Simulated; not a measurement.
# BaInP2O8, r2SCAN: a self-consistent calculation at fixed positions

Program: an electronic-structure code (development build), plane waves with its own PAW datasets. The cell is a known structure type with other elements put in, then strained and with its atoms displaced. It was generated, and needn't be a real material.

## Input

Lengths are in Å, energies in eV and positions fractional. Keys for the starting density, mixing and convergence are left out.

```yaml
crystal:
  lattice:
    - [4.110504, 2.648799, 0.09849]
    - [4.094217, -2.623295, 0.072085]
    - [0.463604, -0.03766, -7.75666]
  atoms:
    - { symbol: Ba, position: [0.985555, 0.012902, 0.992284] }
    - { symbol: In, position: [0.001589, 0.967512, 0.489917] }
    - { symbol: P, position: [0.630781, 0.64068, 0.70627] }
    - { symbol: P, position: [0.372145, 0.363573, 0.291776] }
    - { symbol: O, position: [0.755337, 0.280886, 0.68121] }
    - { symbol: O, position: [0.714833, 0.25174, 0.311183] }
    - { symbol: O, position: [0.218764, 0.717776, 0.319532] }
    - { symbol: O, position: [0.278924, 0.77095, 0.688519] }
    - { symbol: O, position: [0.757731, 0.757261, 0.572149] }
    - { symbol: O, position: [0.257313, 0.227533, 0.44286] }
    - { symbol: O, position: [0.694617, 0.684402, 0.884753] }
    - { symbol: O, position: [0.313043, 0.298945, 0.114417] }
kpoints:
  mp_grid: { grid: [4, 4, 3], shift: [0.5, 0.0, 0.0] }
magnetization:
  spin_polarized: false
scf:
  occupations: { method: fermi_dirac }
  lower_state_search: "off"
hamiltonian:
  pseudopotentials: { kind: paw }
  xc: r2scan
basis:
  ecutwfc: 500
```

## Result

- Free energy: -17649.7643 eV per cell, -1470.8137 eV per atom (its zero depends on the PAW datasets)
- Energy extrapolated to zero smearing: -17649.6545 eV per cell
- Valence electrons: 81
- k-points at the start of the run: 24
- Spin: not polarised

Electrons near each atom are the smooth valence density's integral over a sphere (radii in Å: Ba 1.40, In 1.40, P 1.39, O 0.95). The spheres may overlap, only waves up to 11 Å⁻¹ are summed, and the values aren't ionic charges.

| Atom | Electrons |
|---|---|
| Ba 1 | 7.32 |
| In 2 | 12.38 |
| P 3 | 10.32 |
| P 4 | 9.84 |
| O 5 | 5.84 |
| O 6 | 5.95 |
| O 7 | 6.01 |
| O 8 | 5.92 |
| O 9 | 6.12 |
| O 10 | 5.90 |
| O 11 | 5.95 |
| O 12 | 5.93 |

Long-wave Fourier components of the smooth valence density, as its integral over the cell times exp(-iG·r), in electrons:

| h k l | d, Å | Re | Im |
|---|---|---|---|
| 0 0 1 | 7.764 | -16.8 | 0.20 |
| 1 0 0 | 4.448 | 6.76 | 0.62 |
| 0 1 0 | 4.421 | 7.33 | 1.32 |
| 1 1 0 | 4.100 | 15.5 | 1.94 |
| 0 1 1 | 3.891 | -20.1 | -2.33 |
| 0 0 2 | 3.882 | 4.18 | 0.91 |
| 1 0 1 | 3.881 | -19.3 | 0.24 |
| 1 0 -1 | 3.838 | 7.87 | 1.28 |
| 0 1 -1 | 3.794 | 7.92 | -2.19 |
| 1 1 1 | 3.685 | 5.75 | -2.52 |
| 1 1 -1 | 3.569 | -20.9 | -1.22 |
| 0 1 2 | 2.961 | 11.6 | 1.21 |
| 1 0 2 | 2.943 | 12.3 | 1.14 |
| 1 0 -2 | 2.906 | 12.5 | -2.02 |

This state isn't known to be the ground state.
